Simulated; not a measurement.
# Br2N2Hf2, PBE: a self-consistent calculation at fixed positions

Program: an electronic-structure code (development build), plane waves with its own PAW datasets. The cell is a slab in vacuum. It was generated, and needn't be a real material.

## Input

Lengths are in Å, energies in eV and positions fractional. Keys for the starting density, mixing and convergence are left out.

```yaml
crystal:
  lattice:
    - [4.181533, 0.0, 0.0]
    - [-0.009361, -9.567701, 0.0]
    - [0.0, 0.0, 20.77493994]
  atoms:
    - { symbol: Br, position: [0.259448, 0.2549, 0.51351679] }
    - { symbol: Br, position: [0.735337, 0.617151, 0.48722732] }
    - { symbol: "N", position: [0.259803, 0.935517, 0.45471395] }
    - { symbol: "N", position: [0.725521, 0.92934, 0.55029014] }
    - { symbol: Hf, position: [0.222009, 0.974131, 0.55509939] }
    - { symbol: Hf, position: [0.753645, 0.885245, 0.44490061] }
kpoints:
  mp_grid: { grid: [4, 2, 1], shift: [0.5, 0.0, 0.0] }
magnetization:
  spin_polarized: false
scf:
  occupations: { method: fermi_dirac }
hamiltonian:
  pseudopotentials: { kind: paw }
  xc: pbe
basis:
  ecutwfc: 420
```

## Result

- Free energy: -37781.3275 eV per cell, -6296.8879 eV per atom (its zero depends on the PAW datasets)
- Energy extrapolated to zero smearing: -37781.3273 eV per cell
- Valence electrons: 76
- k-points at the start of the run: 4
- Spin: not polarised

Electrons near each atom are the smooth valence density's integral over a sphere (radii in Å: Br 1.40, N 1.02, Hf 1.40). The spheres may overlap, only waves up to 11 Å⁻¹ are summed, and the values aren't ionic charges.

| Atom | Electrons |
|---|---|
| Br 1 | 5.99 |
| Br 2 | 6.01 |
| N 3 | 4.87 |
| N 4 | 4.84 |
| Hf 5 | 23.99 |
| Hf 6 | 23.92 |

Long-wave Fourier components of the smooth valence density, as the integral over the cell of the density times exp(-iG·r), in electrons:

| h k l | d, Å | Re | Im |
|---|---|---|---|
| 0 0 1 | 20.775 | -71.7 | 0.20 |
| 0 0 2 | 10.387 | 59.6 | -0.34 |
| 0 1 0 | 9.568 | 46.4 | 21.9 |
| 0 1 1 | 8.690 | -38.3 | -18.0 |
| 0 1 -1 | 8.690 | -48.0 | -22.8 |
| 0 1 2 | 7.037 | 25.3 | 11.8 |
| 0 1 -2 | 7.037 | 43.2 | 20.7 |
| 0 0 3 | 6.925 | -41.9 | 0.38 |
| 0 1 3 | 5.610 | -9.60 | -4.43 |
| 0 1 -3 | 5.610 | -33.0 | -15.9 |
| 0 0 4 | 5.194 | 21.8 | -0.30 |
| 0 2 0 | 4.784 | 24.3 | 30.0 |
| 0 2 1 | 4.662 | -18.4 | -22.5 |
| 0 2 -1 | 4.662 | -26.8 | -33.3 |

This state isn't known to be the ground state.
